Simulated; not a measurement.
# Be3F6, a composed functional: a self-consistent calculation at fixed positions

Program: an electronic-structure code (development build), plane waves with its own PAW datasets. The cell is strained, with displaced atoms. It was generated, and needn't be a real material.

## Input

Lengths are in Å, energies in eV and positions fractional. Keys for the starting density, mixing and convergence are left out.

```yaml
crystal:
  lattice:
    - [4.745522, 0.004231, 0.070593]
    - [-2.369097, 3.964083, -0.13765]
    - [0.078077, -0.130718, 5.445717]
  atoms:
    - { symbol: Be, position: [0.452914, 0.96668, 0.325209] }
    - { symbol: Be, position: [0.026295, 0.488793, 0.680155] }
    - { symbol: Be, position: [0.528073, 0.522766, 0.990588] }
    - { symbol: F, position: [0.415558, 0.283706, 0.191337] }
    - { symbol: F, position: [0.696842, 0.123738, 0.521048] }
    - { symbol: F, position: [0.847771, 0.574829, 0.902159] }
    - { symbol: F, position: [0.252768, 0.397685, 0.777417] }
    - { symbol: F, position: [0.171973, 0.773391, 0.460998] }
    - { symbol: F, position: [0.567655, 0.831297, 0.075361] }
kpoints:
  mp_grid: { grid: [5, 5, 4], shift: [0.0, 0.0, 0.0] }
magnetization:
  spin_polarized: false
scf:
  occupations: { method: methfessel_paxton, width: 0.047 }
  lower_state_search: "off"
hamiltonian:
  pseudopotentials: { kind: paw }
  xc: { exchange: r2scan, correlation: pbesol }
basis:
  ecutwfc: 500
```

## Result

- Free energy: -5162.0401 eV per cell, -573.5600 eV per atom (its zero depends on the PAW datasets)
- Energy extrapolated to zero smearing: -5162.0401 eV per cell
- Valence electrons: 48
- k-points at the start of the run: 51
- Spin: not polarised

Electrons near each atom are the smooth valence density's integral over a sphere (radii in Å: Be 1.31, F 0.96). The spheres may overlap, only waves up to 11 Å⁻¹ are summed, and the values aren't ionic charges.

| Atom | Electrons |
|---|---|
| Be 1 | 6.10 |
| Be 2 | 4.56 |
| Be 3 | 7.25 |
| F 4 | 6.86 |
| F 5 | 6.86 |
| F 6 | 6.88 |
| F 7 | 6.88 |
| F 8 | 6.90 |
| F 9 | 6.91 |

Long-wave Fourier components of the smooth valence density, as its integral over the cell times exp(-iG·r), in electrons:

| h k l | d, Å | Re | Im |
|---|---|---|---|
| 0 0 1 | 5.439 | 1.99 | 0.43 |
| 1 0 0 | 4.076 | -7.48 | -1.51 |
| 1 -1 0 | 4.065 | -4.63 | -0.48 |
| 0 1 0 | 3.963 | -4.13 | 0.38 |
| 1 -1 1 | 3.338 | 7.73 | 0.52 |
| 0 1 -1 | 3.281 | -9.39 | 10.8 |
| 1 0 -1 | 3.262 | -4.31 | -5.12 |
| 1 0 1 | 3.261 | -5.68 | 12.4 |
| 1 -1 -1 | 3.180 | 15.1 | 0.39 |
| 0 1 1 | 3.129 | -7.29 | -5.52 |
| 0 0 2 | 2.719 | 5.70 | 0.11 |
| 2 -1 0 | 2.372 | -3.95 | -11.8 |
| 1 -1 2 | 2.315 | -5.99 | -2.49 |
| 1 1 0 | 2.311 | -5.73 | 8.85 |

This state isn't known to be the ground state.
